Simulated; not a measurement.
# B3La3Pt6, r2SCAN: a self-consistent calculation at fixed positions

Program: an electronic-structure code (development build), plane waves with its own PAW datasets. The cell is strained, with displaced atoms. It was generated, and needn't be a real material.

## Input

Lengths are in Å, energies in eV and positions fractional. Keys for the starting density, mixing and convergence are left out.

```yaml
crystal:
  lattice:
    - [5.664824, 0.002656, 0.019273]
    - [-2.830112, 4.822213, -0.091394]
    - [0.027564, -0.135017, 7.742467]
  atoms:
    - { symbol: B, position: [0.513218, 0.982489, 0.491046] }
    - { symbol: B, position: [0.548555, 0.502225, 0.853357] }
    - { symbol: B, position: [0.991846, 0.522117, 0.148359] }
    - { symbol: La, position: [0.52198, 0.012393, 0.009149] }
    - { symbol: La, position: [0.505019, 0.529014, 0.309338] }
    - { symbol: La, position: [0.00571, 0.535236, 0.677132] }
    - { symbol: Pt, position: [0.181064, 0.308155, 0.017938] }
    - { symbol: Pt, position: [0.831271, 0.114181, 0.325206] }
    - { symbol: Pt, position: [0.714233, 0.883793, 0.668458] }
    - { symbol: Pt, position: [0.841045, 0.667666, 0.987712] }
    - { symbol: Pt, position: [0.132925, 0.880115, 0.306527] }
    - { symbol: Pt, position: [0.27671, 0.144635, 0.67285] }
kpoints:
  mp_grid: { grid: [4, 4, 3], shift: [0.5, 0.5, 0.0] }
magnetization:
  spin_polarized: false
scf:
  occupations: { method: fermi_dirac, width: 0.0153 }
  lower_state_search: "off"
hamiltonian:
  pseudopotentials: { kind: paw }
  xc: r2scan
basis:
  ecutwfc: 500
```

## Result

- Free energy: -94493.1391 eV per cell, -7874.4283 eV per atom (its zero depends on the PAW datasets)
- Energy extrapolated to zero smearing: -94493.1370 eV per cell
- Valence electrons: 150
- k-points at the start of the run: 24
- Spin: not polarised

Electrons near each atom are the smooth valence density's integral over a sphere (radii in Å: B 1.15, La 1.40, Pt 1.40). The spheres may overlap, only waves up to 11 Å⁻¹ are summed, and the values aren't ionic charges.

| Atom | Electrons |
|---|---|
| B 1 | 2.98 |
| B 2 | 3.54 |
| B 3 | 3.20 |
| La 4 | 8.30 |
| La 5 | 8.34 |
| La 6 | 8.25 |
| Pt 7 | 17.20 |
| Pt 8 | 17.28 |
| Pt 9 | 17.18 |
| Pt 10 | 17.75 |
| Pt 11 | 17.19 |
| Pt 12 | 17.04 |

Long-wave Fourier components of the smooth valence density, as the integral over the cell of the density times exp(-iG·r), in electrons:

| h k l | d, Å | Re | Im |
|---|---|---|---|
| 0 0 1 | 7.739 | 6.13 | -2.78 |
| 1 0 0 | 4.887 | 16.2 | 2.68 |
| 1 -1 0 | 4.882 | 21.5 | -1.23 |
| 0 1 0 | 4.821 | 20.2 | 0.51 |
| 1 -1 1 | 4.173 | 7.63 | 3.32 |
| 0 1 -1 | 4.157 | -22.2 | 1.32 |
| 1 0 -1 | 4.153 | 5.68 | 8.81 |
| 1 0 1 | 4.111 | 4.04 | -12.6 |
| 1 -1 -1 | 4.086 | 4.12 | -13.8 |
| 0 1 1 | 4.030 | -21.9 | -3.35 |
| 0 0 2 | 3.869 | -7.47 | -4.92 |
| 0 1 -2 | 3.070 | -13.4 | -1.83 |
| 1 -1 2 | 3.068 | 3.56 | -4.35 |
| 1 0 -2 | 3.050 | 5.57 | -3.38 |

This state isn't known to be the ground state.
